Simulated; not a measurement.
# Rh3Pa, BLYP: a self-consistent calculation at fixed positions

Program: an electronic-structure code (development build), plane waves with its own PAW datasets. The cell matches entry 1523566 of the Crystallography Open Database, at 0.979 times its volume per atom.

## Input

Lengths are in Å, energies in eV and positions fractional. Keys for the starting density, mixing and convergence are left out.

```yaml
crystal:
  lattice:
    - [4.007969, 0.0, 0.0]
    - [0.0, 4.007969, 0.0]
    - [0.0, 0.0, 4.007969]
  atoms:
    - { symbol: Rh, position: [0.0, 0.5, 0.5] }
    - { symbol: Rh, position: [0.5, 0.0, 0.5] }
    - { symbol: Rh, position: [0.5, 0.5, 0.0] }
    - { symbol: Pa, position: [0.0, 0.0, 0.0] }
kpoints:
  mp_grid: { grid: [5, 5, 5], shift: [0.0, 0.0, 0.0] }
magnetization:
  spin_polarized: false
scf:
  occupations: { method: gaussian, width: 0.0857 }
  lower_state_search: "off"
hamiltonian:
  pseudopotentials: { kind: paw }
  xc: blyp
basis:
  ecutwfc: 420
```

## Result

- Free energy: -32934.4755 eV per cell, -8233.6189 eV per atom (its zero depends on the PAW datasets)
- Energy extrapolated to zero smearing: -32934.4694 eV per cell
- Valence electrons: 64
- k-points at the start of the run: 10
- Spin: not polarised

Electrons near each atom are the smooth valence density's integral over a sphere (radii in Å: Rh 1.40, Pa 1.40). The spheres may overlap, only waves up to 11 Å⁻¹ are summed, and the values aren't ionic charges.

| Atom | Electrons |
|---|---|
| Rh 1 | 16.51 |
| Rh 2 | 16.51 |
| Rh 3 | 16.51 |
| Pa 4 | 10.02 |

Long-wave Fourier components of the smooth valence density, as its integral over the cell times exp(-iG·r), in electrons:

| h k l | d, Å | Re | Im |
|---|---|---|---|
| 0 0 1 | 4.008 | -5.87 | 0.00 |
| 0 1 0 | 4.008 | -5.87 | 0.00 |
| 1 0 0 | 4.008 | -5.87 | 0.00 |
| 0 1 1 | 2.834 | -6.01 | 0.00 |
| 0 1 -1 | 2.834 | -6.01 | 0.00 |
| 1 0 1 | 2.834 | -6.01 | 0.00 |
| 1 0 -1 | 2.834 | -6.01 | 0.00 |
| 1 1 0 | 2.834 | -6.01 | 0.00 |
| 1 -1 0 | 2.834 | -6.01 | 0.00 |
| 1 1 1 | 2.314 | 27.2 | 0.00 |
| 1 1 -1 | 2.314 | 27.2 | 0.00 |
| 1 -1 1 | 2.314 | 27.2 | 0.00 |
| 1 -1 -1 | 2.314 | 27.2 | 0.00 |
| 0 0 2 | 2.004 | 21.6 | 0.00 |

This state isn't known to be the ground state.
